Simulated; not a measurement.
# CrK3O8, PBE +U: a self-consistent calculation at fixed positions

Program: an electronic-structure code (development build), plane waves with its own PAW datasets. The cell matches entry 4320923 of the Crystallography Open Database, at 0.993 times its volume per atom.

## Input

Lengths are in Å, energies in eV and positions fractional. Keys for the starting density, mixing and convergence are left out.

```yaml
crystal:
  lattice:
    - [-3.33916852, 3.33916852, 3.77793945]
    - [3.33916852, -3.33916852, 3.77793945]
    - [3.33916852, 3.33916852, -3.77793945]
  atoms:
    - { symbol: Cr, position: [0.0, 0.0, 0.0] }
    - { symbol: K, position: [0.5, 0.5, 0.0] }
    - { symbol: K, position: [0.75, 0.25, 0.5] }
    - { symbol: K, position: [0.25, 0.75, 0.5] }
    - { symbol: O, position: [0.31733, 0.31733, 0.26966] }
    - { symbol: O, position: [0.68267, 0.95233, 0.0] }
    - { symbol: O, position: [0.04767, 0.04767, 0.73034] }
    - { symbol: O, position: [0.95233, 0.68267, 0.0] }
    - { symbol: O, position: [0.21971, 0.21971, 0.41322] }
    - { symbol: O, position: [0.78029, 0.19351, 0.0] }
    - { symbol: O, position: [0.80649, 0.80649, 0.58678] }
    - { symbol: O, position: [0.19351, 0.78029, 0.0] }
kpoints:
  mp_grid: { grid: [4, 4, 4], shift: [0.5, 0.5, 0.5] }
magnetization:
  spin_polarized: true
scf:
  occupations: { method: fermi_dirac, width: 0.0699 }
hamiltonian:
  pseudopotentials: { kind: paw }
  xc: pbe
  hubbard:
    projectors: atomic
    sites:
      - { species: Cr, l: d, u_eff: 3.12 }
      - { species: O, l: p, u_eff: 3.89 }
basis:
  ecutwfc: 420
```

## Result

- Free energy: -12510.8555 eV per cell, -1042.5713 eV per atom (its zero depends on the PAW datasets)
- Energy extrapolated to zero smearing: -12510.8555 eV per cell
- Valence electrons: 89
- k-points at the start of the run: 11
- Spin: collinear
- Total spin moment of the cell: about 1.0 μB

Electrons near each atom are the smooth valence density's integral over a sphere (radii in Å: Cr 1.40, K 1.40, O 0.95). The spheres may overlap, only waves up to 11 Å⁻¹ are summed, and the values aren't ionic charges. The spin moments are the program's own, from other spheres that don't overlap.

| Atom | Electrons | Spin moment, μB |
|---|---|---|
| Cr 1 | 15.19 | 1.14 |
| K 2 | 7.86 | 0.00 |
| K 3 | 7.86 | 0.00 |
| K 4 | 7.86 | 0.00 |
| O 5 | 5.74 | -0.04 |
| O 6 | 5.74 | -0.04 |
| O 7 | 5.74 | -0.04 |
| O 8 | 5.74 | -0.04 |
| O 9 | 5.70 | -0.03 |
| O 10 | 5.70 | -0.03 |
| O 11 | 5.70 | -0.03 |
| O 12 | 5.70 | -0.03 |

Long-wave Fourier components of the smooth valence density, as its integral over the cell times exp(-iG·r), in electrons:

| h k l | d, Å | Re | Im |
|---|---|---|---|
| 0 1 0 | 5.004 | 16.3 | 0.00 |
| 0 1 -1 | 5.004 | 16.3 | 0.00 |
| 1 0 0 | 5.004 | 16.3 | 0.00 |
| 1 0 -1 | 5.004 | 16.3 | 0.00 |
| 0 0 1 | 4.722 | 15.4 | 0.00 |
| 1 -1 0 | 4.722 | 15.4 | 0.00 |
| 1 1 -1 | 3.778 | 10.7 | 0.00 |
| 1 -1 1 | 3.339 | 8.12 | 0.00 |
| 1 -1 -1 | 3.339 | 8.12 | 0.00 |
| 0 2 -1 | 2.950 | 20.1 | -9.57 |
| 1 1 0 | 2.950 | 20.1 | 9.57 |
| 1 1 -2 | 2.950 | 20.1 | 9.57 |
| 2 0 -1 | 2.950 | 20.1 | -9.57 |
| 0 1 1 | 2.777 | -0.32 | 11.9 |

This state isn't known to be the ground state.
